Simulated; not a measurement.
# MnSbSr2O6, r2SCAN +U: a self-consistent calculation at fixed positions

Program: an electronic-structure code (development build), plane waves with its own PAW datasets. The cell is a known structure type with other elements put in, at an estimated volume. It was generated, and needn't be a real material.

## Input

Lengths are in Å, energies in eV and positions fractional. Keys for the starting density, mixing and convergence are left out.

```yaml
crystal:
  lattice:
    - [0.0, 3.98745618, 3.98745618]
    - [3.98745618, 0.0, 3.98745618]
    - [3.98745618, 3.98745618, 0.0]
  atoms:
    - { symbol: Mn, position: [0.0, 0.0, 0.0], spin: 4.0 }
    - { symbol: Sb, position: [0.5, 0.5, 0.5] }
    - { symbol: Sr, position: [0.25, 0.25, 0.25] }
    - { symbol: Sr, position: [0.75, 0.75, 0.75] }
    - { symbol: O, position: [0.748278591, 0.251721409, 0.251721409] }
    - { symbol: O, position: [0.251721409, 0.748278591, 0.748278591] }
    - { symbol: O, position: [0.251721409, 0.748278591, 0.251721409] }
    - { symbol: O, position: [0.748278591, 0.251721409, 0.748278591] }
    - { symbol: O, position: [0.251721409, 0.251721409, 0.748278591] }
    - { symbol: O, position: [0.748278591, 0.748278591, 0.251721409] }
kpoints:
  mp_grid: { grid: [4, 4, 4], shift: [0.0, 0.0, 0.0] }
magnetization:
  spin_polarized: true
scf:
  occupations: { method: fermi_dirac }
hamiltonian:
  pseudopotentials: { kind: paw }
  xc: r2scan
  hubbard:
    projectors: all-electron-ortho-atomic
    sites: [{ species: Mn, l: d, u_eff: 5.46 }]
basis:
  ecutwfc: 500
```

## Result

- Free energy: -20931.6339 eV per cell, -2093.1634 eV per atom (its zero depends on the PAW datasets)
- Energy extrapolated to zero smearing: -20931.6136 eV per cell
- Valence electrons: 86
- k-points at the start of the run: 8
- Spin: collinear
- Total spin moment of the cell: about 4.0 μB

Electrons near each atom are the smooth valence density's integral over a sphere (radii in Å: Mn 1.40, Sb 1.40, Sr 1.40, O 0.95). The spheres may overlap, only waves up to 11 Å⁻¹ are summed, and the values aren't ionic charges. The spin moments are the program's own, from other spheres that don't overlap.

| Atom | Electrons | Spin moment, μB |
|---|---|---|
| Mn 1 | 14.77 | 3.74 |
| Sb 2 | 13.99 | 0.02 |
| Sr 3 | 8.01 | 0.00 |
| Sr 4 | 8.01 | 0.00 |
| O 5 | 5.77 | -0.05 |
| O 6 | 5.77 | -0.05 |
| O 7 | 5.77 | -0.05 |
| O 8 | 5.77 | -0.05 |
| O 9 | 5.77 | -0.05 |
| O 10 | 5.77 | -0.05 |

Eigenvalues of the Hubbard occupation matrices (spin up; spin down):

- Mn 1 3d: 0.80 0.80 1.00 1.00 1.00; 0.05 0.05 0.05 0.13 0.13

Long-wave Fourier components of the smooth valence density, as the integral over the cell of the density times exp(-iG·r), in electrons:

| h k l | d, Å | Re | Im |
|---|---|---|---|
| 0 1 0 | 4.604 | 0.66 | 0.00 |
| 1 0 0 | 4.604 | 0.66 | 0.00 |
| 0 0 1 | 4.604 | 0.66 | 0.00 |
| 1 1 1 | 4.604 | 0.66 | 0.00 |
| 0 1 1 | 3.987 | 20.4 | 0.00 |
| 1 0 1 | 3.987 | 20.4 | 0.00 |
| 1 1 0 | 3.987 | 20.4 | 0.00 |
| 1 -1 0 | 2.820 | 17.9 | 0.00 |
| 0 1 -1 | 2.820 | 17.9 | 0.00 |
| 1 0 -1 | 2.820 | 17.9 | 0.00 |
| 1 2 1 | 2.820 | 17.9 | 0.00 |
| 2 1 1 | 2.820 | 17.9 | 0.00 |
| 1 1 2 | 2.820 | 17.9 | 0.00 |
| 1 2 0 | 2.405 | 1.69 | 0.00 |

This state isn't known to be the ground state.
